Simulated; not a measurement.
# K2Al2Se8Au4, a composed functional: a self-consistent calculation at fixed positions

Program: an electronic-structure code (development build), plane waves with its own PAW datasets. The cell is a known structure type with other elements put in, at an estimated volume. It was generated, and needn't be a real material.

## Input

Lengths are in Å, energies in eV and positions fractional. Keys for the starting density, mixing and convergence are left out.

```yaml
crystal:
  lattice:
    - [-7.631246, 0.0, 0.0]
    - [0.0, 0.0, 5.612558]
    - [0.0, 9.376773, 2.806279]
  atoms:
    - { symbol: K, position: [0.75, 0.4585, 0.362] }
    - { symbol: K, position: [0.25, 0.8205, 0.638] }
    - { symbol: Al, position: [0.75, 0.9982, 0.77926] }
    - { symbol: Al, position: [0.25, 0.77746, 0.22074] }
    - { symbol: Se, position: [0.75, 0.64814, 0.99196] }
    - { symbol: Se, position: [0.25, 0.6401, 0.00804] }
    - { symbol: Au, position: [0.75, 0.47267, 0.78263] }
    - { symbol: Au, position: [0.25, 0.2553, 0.21737] }
    - { symbol: Se, position: [0.00575, 0.24472, 0.782] }
    - { symbol: Se, position: [0.99425, 0.02672, 0.218] }
    - { symbol: Se, position: [0.49425, 0.24472, 0.782] }
    - { symbol: Se, position: [0.50575, 0.02672, 0.218] }
    - { symbol: Au, position: [0.0, 0.91155, 0.0] }
    - { symbol: Au, position: [0.5, 0.91155, 0.0] }
    - { symbol: Se, position: [0.75, 0.85879, 0.57522] }
    - { symbol: Se, position: [0.25, 0.43401, 0.42478] }
kpoints:
  mp_grid: { grid: [3, 4, 2], shift: [0.5, 0.5, 0.0] }
magnetization:
  spin_polarized: false
scf:
  occupations: { method: methfessel_paxton, width: 0.1098 }
  lower_state_search: "off"
hamiltonian:
  pseudopotentials: { kind: paw }
  xc: { exchange: pbe, correlation: none }
basis:
  ecutwfc: 420
```

## Result

- Free energy: -99539.9026 eV per cell, -6221.2439 eV per atom (its zero depends on the PAW datasets)
- Energy extrapolated to zero smearing: -99539.8994 eV per cell
- Valence electrons: 228
- k-points at the start of the run: 8
- Spin: not polarised

Electrons near each atom are the smooth valence density's integral over a sphere (radii in Å: K 1.40, Al 1.40, Se 1.40, Au 1.40). The spheres may overlap, only waves up to 11 Å⁻¹ are summed, and the values aren't ionic charges.

| Atom | Electrons |
|---|---|
| K 1 | 7.80 |
| K 2 | 7.80 |
| Al 3 | 2.51 |
| Al 4 | 2.51 |
| Se 5 | 15.34 |
| Se 6 | 15.34 |
| Au 7 | 18.22 |
| Au 8 | 18.22 |
| Se 9 | 15.34 |
| Se 10 | 15.35 |
| Se 11 | 15.34 |
| Se 12 | 15.35 |
| Au 13 | 18.22 |
| Au 14 | 18.22 |
| Se 15 | 15.11 |
| Se 16 | 15.11 |

Long-wave Fourier components of the smooth valence density, as its integral over the cell times exp(-iG·r), in electrons:

| h k l | d, Å | Re | Im |
|---|---|---|---|
| 0 0 1 | 9.377 | 48.8 | 0.00 |
| 1 0 1 | 5.919 | -37.4 | 0.00 |
| 1 0 -1 | 5.919 | 37.4 | 0.00 |
| 0 1 0 | 5.377 | 16.5 | -1.06 |
| 0 1 1 | 5.377 | 16.5 | -1.07 |
| 0 0 2 | 4.688 | -9.19 | 0.00 |
| 1 1 0 | 4.395 | -20.3 | -0.23 |
| 1 1 1 | 4.395 | 20.3 | 0.23 |
| 1 -1 0 | 4.395 | 20.3 | -0.23 |
| 1 -1 -1 | 4.395 | -20.3 | 0.23 |
| 0 1 2 | 4.176 | 18.9 | 40.1 |
| 0 1 -1 | 4.176 | 18.9 | 40.1 |
| 1 0 2 | 3.995 | -5.44 | 0.00 |
| 1 0 -2 | 3.995 | 5.44 | 0.00 |

This state isn't known to be the ground state.
